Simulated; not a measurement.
# Ni2NdSi2, PBE: a self-consistent calculation at fixed positions

Program: an electronic-structure code (development build), plane waves with its own PAW datasets. The cell is strained, with displaced atoms. It was generated, and needn't be a real material.

## Input

Lengths are in Å, energies in eV and positions fractional. Keys for the starting density, mixing and convergence are left out.

```yaml
crystal:
  lattice:
    - [-0.100106, 3.819274, 0.032315]
    - [3.927476, -0.100106, 0.006014]
    - [1.90651, 1.821026, -4.84063]
  atoms:
    - { symbol: Ni, position: [0.744458, 0.247822, 0.477648], spin: 2.0 }
    - { symbol: Ni, position: [0.298316, 0.698633, 0.509823], spin: 2.0 }
    - { symbol: Nd, position: [0.060938, 0.9609, 0.974184], spin: 3.0 }
    - { symbol: Si, position: [0.363418, 0.326769, 0.265066], spin: 0.0 }
    - { symbol: Si, position: [0.652192, 0.711033, 0.734642], spin: 0.0 }
kpoints:
  mp_grid: { grid: [5, 5, 4], shift: [0.5, 0.0, 0.0] }
magnetization:
  spin_polarized: true
scf:
  occupations: { method: cold, width: 0.1236 }
hamiltonian:
  pseudopotentials: { kind: paw }
  xc: pbe
basis:
  ecutwfc: 420
```

## Result

- Free energy: -20284.2023 eV per cell, -4056.8405 eV per atom (its zero depends on the PAW datasets)
- Energy extrapolated to zero smearing: -20284.2061 eV per cell
- Valence electrons: 58
- k-points at the start of the run: 51
- Spin: collinear
- Total spin moment of the cell: about 3.2 μB

Electrons near each atom are the smooth valence density's integral over a sphere (radii in Å: Ni 1.38, Nd 1.40, Si 1.40). The spheres may overlap, only waves up to 11 Å⁻¹ are summed, and the values aren't ionic charges. The spin moments are the program's own, from other spheres that don't overlap.

| Atom | Electrons | Spin moment, μB |
|---|---|---|
| Ni 1 | 18.38 | 0.03 |
| Ni 2 | 18.23 | 0.02 |
| Nd 3 | 11.75 | 2.97 |
| Si 4 | 3.96 | 0.00 |
| Si 5 | 4.19 | 0.00 |

Long-wave Fourier components of the smooth valence density, as its integral over the cell times exp(-iG·r), in electrons:

| h k l | d, Å | Re | Im |
|---|---|---|---|
| 0 0 1 | 4.859 | -22.3 | 0.41 |
| 0 1 0 | 3.643 | 2.23 | 1.41 |
| 0 1 1 | 3.634 | 5.93 | 3.98 |
| 1 0 0 | 3.571 | 0.46 | -2.24 |
| 1 0 1 | 3.531 | 13.2 | -2.39 |
| 1 -1 0 | 2.809 | -17.4 | 4.15 |
| 1 1 1 | 2.667 | -18.6 | -1.99 |
| 0 1 -1 | 2.502 | 12.3 | 1.08 |
| 0 1 2 | 2.494 | 5.90 | 2.89 |
| 1 0 -1 | 2.490 | 6.82 | -2.90 |
| 1 0 2 | 2.450 | -3.27 | 0.18 |
| 1 -1 -1 | 2.442 | 25.9 | -11.3 |
| 0 0 2 | 2.430 | 27.0 | 3.38 |
| 1 -1 1 | 2.422 | 25.0 | -7.89 |

This state isn't known to be the ground state. An open f shell has many self-consistent states, and a run often ends in a higher one.
